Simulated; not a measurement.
# Ni2Na4O4, PBE +U: a self-consistent calculation at fixed positions

Program: an electronic-structure code (development build), plane waves with its own PAW datasets. The cell matches entry 1528248 of the Crystallography Open Database, at 1.045 times its volume per atom.

## Input

Lengths are in Å, energies in eV and positions fractional. Keys for the starting density, mixing and convergence are left out.

```yaml
crystal:
  lattice:
    - [2.86176, 0.0, 0.0]
    - [1.43088, -5.145079, 0.0]
    - [0.0, 0.0, -8.402614]
  atoms:
    - { symbol: Ni, position: [0.1219, 0.7562, 0.0] }
    - { symbol: Ni, position: [0.8781, 0.2438, 0.5] }
    - { symbol: Na, position: [0.3944, 0.2112, 0.1526] }
    - { symbol: Na, position: [0.6056, 0.7888, 0.6526] }
    - { symbol: Na, position: [0.1479, 0.7042, 0.3306] }
    - { symbol: Na, position: [0.8521, 0.2958, 0.8306] }
    - { symbol: O, position: [0.4799, 0.0402, 0.4099] }
    - { symbol: O, position: [0.5201, 0.9598, 0.9099] }
    - { symbol: O, position: [0.2795, 0.441, 0.5922] }
    - { symbol: O, position: [0.7205, 0.559, 0.0922] }
kpoints:
  mp_grid: { grid: [6, 4, 2], shift: [0.0, 0.0, 0.0] }
magnetization:
  spin_polarized: true
scf:
  occupations: { method: fermi_dirac, width: 0.0733 }
hamiltonian:
  pseudopotentials: { kind: paw }
  xc: pbe
  hubbard:
    projectors: all-electron-ortho-atomic
    sites: [{ species: Ni, l: d, u_eff: 6.36 }]
    double_counting: amf
basis:
  ecutwfc: 420
```

## Result

- Free energy: -19901.0440 eV per cell, -1990.1044 eV per atom (its zero depends on the PAW datasets)
- Energy extrapolated to zero smearing: -19901.0440 eV per cell
- Valence electrons: 96
- k-points at the start of the run: 28
- Spin: collinear, with every site's spin moment under 0.01 μB

Electrons near each atom are the smooth valence density's integral over a sphere (radii in Å: Ni 1.38, Na 1.40, O 0.95). The spheres may overlap, only waves up to 11 Å⁻¹ are summed, and the values aren't ionic charges.

| Atom | Electrons |
|---|---|
| Ni 1 | 18.12 |
| Ni 2 | 18.12 |
| Na 3 | 8.47 |
| Na 4 | 8.47 |
| Na 5 | 8.41 |
| Na 6 | 8.41 |
| O 7 | 5.69 |
| O 8 | 5.69 |
| O 9 | 5.69 |
| O 10 | 5.69 |

Long-wave Fourier components of the smooth valence density, as its integral over the cell times exp(-iG·r), in electrons:

| h k l | d, Å | Re | Im |
|---|---|---|---|
| 0 1 0 | 5.145 | 1.00 | 0.00 |
| 0 1 1 | 4.388 | 1.39 | 20.8 |
| 0 1 -1 | 4.388 | -1.39 | 20.8 |
| 0 0 2 | 4.201 | 26.2 | -1.49 |
| 0 1 2 | 3.254 | 2.39 | 10.2 |
| 0 1 -2 | 3.254 | 2.39 | -10.2 |
| 1 0 0 | 2.757 | 6.05 | 0.00 |
| 1 1 0 | 2.757 | 6.04 | 0.00 |
| 1 0 1 | 2.620 | -11.2 | -9.39 |
| 1 0 -1 | 2.620 | 11.2 | -9.39 |
| 1 1 1 | 2.620 | 11.2 | 9.38 |
| 1 1 -1 | 2.620 | -11.2 | 9.38 |
| 0 2 0 | 2.572 | -33.1 | 0.00 |
| 0 1 3 | 2.460 | -2.87 | 46.2 |

This state isn't known to be the ground state.
